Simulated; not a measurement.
# Gd2Ge2Ti2, a composed functional: a self-consistent calculation at fixed positions

Program: an electronic-structure code (development build), plane waves with its own PAW datasets. The cell is strained, with displaced atoms. It was generated, and needn't be a real material.

## Input

Lengths are in Å, energies in eV and positions fractional. Keys for the starting density, mixing and convergence are left out.

```yaml
crystal:
  lattice:
    - [0.04814, 4.011774, 0.110893]
    - [3.940946, 0.04814, 0.017968]
    - [1.960359, 1.818983, -7.575558]
  atoms:
    - { symbol: Gd, position: [0.319595, 0.310261, 0.350032] }
    - { symbol: Gd, position: [0.653652, 0.703352, 0.65053] }
    - { symbol: Ge, position: [0.129486, 0.12253, 0.754027] }
    - { symbol: Ge, position: [0.883095, 0.872646, 0.272796] }
    - { symbol: Ti, position: [0.981607, 0.49051, 0.003996] }
    - { symbol: Ti, position: [0.493346, 0.021282, 0.004523] }
kpoints:
  mp_grid: { grid: [5, 5, 3], shift: [0.5, 0.5, 0.5] }
magnetization:
  spin_polarized: false
scf:
  occupations: { method: cold, width: 0.2119 }
  lower_state_search: "off"
hamiltonian:
  pseudopotentials: { kind: paw }
  xc: { exchange: { b88: 0.84, pbe: 0.16 }, correlation: pbe }
basis:
  ecutwfc: 420
```

## Result

- Free energy: -32317.8170 eV per cell, -5386.3028 eV per atom (its zero depends on the PAW datasets)
- Energy extrapolated to zero smearing: -32317.6898 eV per cell
- Valence electrons: 88
- k-points at the start of the run: 38
- Spin: not polarised

Electrons near each atom are the smooth valence density's integral over a sphere (radii in Å: Gd 1.40, Ge 1.40, Ti 1.40). The spheres may overlap, only waves up to 11 Å⁻¹ are summed, and the values aren't ionic charges.

| Atom | Electrons |
|---|---|
| Gd 1 | 15.99 |
| Gd 2 | 15.96 |
| Ge 3 | 13.21 |
| Ge 4 | 13.21 |
| Ti 5 | 10.90 |
| Ti 6 | 10.90 |

Long-wave Fourier components of the smooth valence density, as its integral over the cell times exp(-iG·r), in electrons:

| h k l | d, Å | Re | Im |
|---|---|---|---|
| 0 0 1 | 7.631 | 1.31 | -0.43 |
| 1 0 0 | 3.929 | 3.14 | -1.07 |
| 1 0 1 | 3.824 | 3.91 | -2.00 |
| 0 1 0 | 3.822 | 7.19 | -1.09 |
| 0 0 2 | 3.816 | -12.3 | 2.81 |
| 0 1 1 | 3.808 | 0.03 | -2.08 |
| 1 0 -1 | 3.235 | 7.03 | 1.77 |
| 0 1 -1 | 3.127 | 5.97 | -3.80 |
| 0 1 2 | 3.103 | 6.03 | -0.11 |
| 1 0 2 | 3.067 | 5.62 | 5.55 |
| 1 1 1 | 2.843 | 24.9 | -1.48 |
| 1 -1 0 | 2.776 | 24.1 | -0.16 |
| 1 1 0 | 2.704 | -25.5 | -1.09 |
| 1 -1 -1 | 2.637 | -21.6 | -2.87 |

This state isn't known to be the ground state.
